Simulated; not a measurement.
# LaO6Ba2Co, r2SCAN: a self-consistent calculation at fixed positions

Program: an electronic-structure code (development build), plane waves with its own PAW datasets. The cell is a known structure type with other elements put in, at an estimated volume. It was generated, and needn't be a real material.

## Input

Lengths are in Å, energies in eV and positions fractional. Keys for the starting density, mixing and convergence are left out.

```yaml
crystal:
  lattice:
    - [2.95034, 3.000674, 4.213571]
    - [2.953469, -2.980102, 4.213571]
    - [5.952347, 0.0, 0.0]
  atoms:
    - { symbol: La, position: [0.5, 0.5, 0.0] }
    - { symbol: O, position: [0.207, 0.749, 0.296] }
    - { symbol: O, position: [0.793, 0.251, 0.704] }
    - { symbol: O, position: [0.803, 0.247, 0.236] }
    - { symbol: O, position: [0.197, 0.753, 0.764] }
    - { symbol: Ba, position: [0.752, 0.74, 0.258] }
    - { symbol: Ba, position: [0.248, 0.26, 0.742] }
    - { symbol: Co, position: [0.0, 0.0, 0.5] }
    - { symbol: O, position: [0.262, 0.188, 0.278] }
    - { symbol: O, position: [0.738, 0.812, 0.722] }
kpoints:
  mp_grid: { grid: [4, 4, 4], shift: [0.0, 0.5, 0.0] }
magnetization:
  spin_polarized: true
  magnetic_field: 13.36
scf:
  occupations: { method: fermi_dirac }
hamiltonian:
  pseudopotentials: { kind: paw }
  xc: r2scan
basis:
  ecutwfc: 500
```

## Result

- Free energy: -26745.4030 eV per cell, -2674.5403 eV per atom (its zero depends on the PAW datasets)
- Energy extrapolated to zero smearing: -26745.3756 eV per cell
- Valence electrons: 84
- k-points at the start of the run: 32
- Spin: collinear
- Total spin moment of the cell: about 2.0 μB

Electrons near each atom are the smooth valence density's integral over a sphere (radii in Å: La 1.40, O 0.95, Ba 1.40, Co 1.39). The spheres may overlap, only waves up to 11 Å⁻¹ are summed, and the values aren't ionic charges. The spin moments are the program's own, from other spheres that don't overlap.

| Atom | Electrons | Spin moment, μB |
|---|---|---|
| La 1 | 8.52 | -0.02 |
| O 2 | 5.65 | 0.04 |
| O 3 | 5.65 | 0.04 |
| O 4 | 5.65 | 0.00 |
| O 5 | 5.65 | 0.00 |
| Ba 6 | 7.37 | 0.01 |
| Ba 7 | 7.37 | 0.01 |
| Co 8 | 17.43 | 1.62 |
| O 9 | 5.64 | 0.07 |
| O 10 | 5.64 | 0.07 |

Long-wave Fourier components of the smooth valence density, as its integral over the cell times exp(-iG·r), in electrons:

| h k l | d, Å | Re | Im |
|---|---|---|---|
| 1 0 0 | 4.883 | 13.4 | 0.00 |
| 0 0 1 | 4.875 | -12.2 | 0.00 |
| 0 1 0 | 4.872 | 11.0 | 0.00 |
| 1 1 1 | 4.849 | -11.6 | 0.00 |
| 0 1 1 | 4.220 | -20.0 | 0.00 |
| 1 0 1 | 4.218 | -19.9 | 0.00 |
| 1 1 0 | 4.214 | 19.6 | 0.00 |
| 1 0 -1 | 2.990 | -14.6 | 0.00 |
| 1 -1 0 | 2.990 | 13.8 | 0.00 |
| 0 1 -1 | 2.985 | -14.9 | 0.00 |
| 2 1 1 | 2.977 | -15.0 | 0.00 |
| 1 1 2 | 2.976 | 14.3 | 0.00 |
| 1 2 1 | 2.973 | -14.9 | 0.00 |
| 1 -1 -1 | 2.551 | -4.99 | 0.00 |

This state isn't known to be the ground state.
